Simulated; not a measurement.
# KRhF6, PBE with spin-orbit coupling: a self-consistent calculation at fixed positions

Program: an electronic-structure code (development build), plane waves with its own PAW datasets. The cell is a crystal's, with a point defect. It was generated, and needn't be a real material.

## Input

Lengths are in Å, energies in eV and positions fractional. Keys for the starting density, mixing and convergence are left out.

```yaml
crystal:
  lattice:
    - [2.749283, 4.758597, 0.001341]
    - [-2.749001, 4.758434, 0.001929]
    - [-0.000623, -3.170644, 4.948709]
  atoms:
    - { symbol: K, position: [0.49045, 0.493244, 0.491965] }
    - { symbol: Rh, position: [0.013931, 0.993217, 0.993313], spin: 1, spin_axis: [-0.00011, -0.53947, 0.842] }
    - { symbol: F, position: [0.240782, 0.892907, 0.770072] }
    - { symbol: F, position: [0.614791, 0.229797, 0.753901] }
    - { symbol: F, position: [0.884285, 0.661067, 0.776533] }
    - { symbol: F, position: [0.761744, 0.098854, 0.225073] }
    - { symbol: F, position: [0.368747, 0.740371, 0.2431] }
    - { symbol: F, position: [0.103016, 0.361578, 0.239336] }
kpoints:
  mp_grid: { grid: [4, 4, 4], shift: [0.0, 0.0, 0.0] }
magnetization:
  noncollinear: true
  spin_orbit: true
scf:
  occupations: { method: fermi_dirac }
hamiltonian:
  pseudopotentials: { kind: paw_fr }
  xc: pbe
basis:
  ecutwfc: 420
```

## Result

- Free energy: -12788.2956 eV per cell, -1598.5370 eV per atom (its zero depends on the PAW datasets)
- Energy extrapolated to zero smearing: -12788.2161 eV per cell
- Valence electrons: 68
- k-points at the start of the run: 64
- Spin: spinor wavefunctions
- Total spin moment of the cell: about (1.7, 0.0, 1.0) μB

Electrons near each atom are the smooth valence density's integral over a sphere (radii in Å: K 1.40, Rh 1.40, F 0.96). The spheres may overlap, only waves up to 11 Å⁻¹ are summed, and the values aren't ionic charges. The spin moments are the program's own, under a smooth weight round each atom that overlaps its neighbours', so an atom can show some of a neighbour's spin and they needn't add up to the total.

| Atom | Electrons | Spin moment (x, y, z), μB |
|---|---|---|
| K 1 | 8.22 | 0.01, 0.00, 0.01 |
| Rh 2 | 16.11 | 0.89, 0.01, 0.54 |
| F 3 | 6.62 | 0.19, 0.00, 0.11 |
| F 4 | 6.57 | 0.11, 0.00, 0.06 |
| F 5 | 6.62 | 0.18, 0.00, 0.11 |
| F 6 | 6.58 | 0.12, 0.00, 0.08 |
| F 7 | 6.59 | 0.10, 0.00, 0.06 |
| F 8 | 6.61 | 0.17, 0.00, 0.10 |

Long-wave Fourier components of the smooth valence density, as its integral over the cell times exp(-iG·r), in electrons:

| h k l | d, Å | Re | Im |
|---|---|---|---|
| 0 0 1 | 4.950 | 10.4 | 0.13 |
| 0 1 0 | 4.534 | 9.50 | 1.07 |
| 1 0 0 | 4.534 | 7.89 | -1.59 |
| 1 1 -1 | 4.531 | 9.35 | -0.15 |
| 1 1 0 | 4.008 | 22.9 | 1.82 |
| 1 0 -1 | 4.008 | 23.6 | -0.10 |
| 0 1 -1 | 4.007 | 24.0 | -1.16 |
| 0 1 1 | 2.928 | 11.3 | 3.34 |
| 1 0 1 | 2.928 | 12.2 | -0.27 |
| 1 1 -2 | 2.926 | 10.1 | -1.30 |
| 1 -1 0 | 2.749 | 1.72 | -0.58 |
| 2 1 -1 | 2.748 | -0.35 | -1.60 |
| 1 2 -1 | 2.748 | -1.74 | -0.96 |
| 1 1 1 | 2.520 | 2.41 | -1.16 |

This state isn't known to be the ground state.
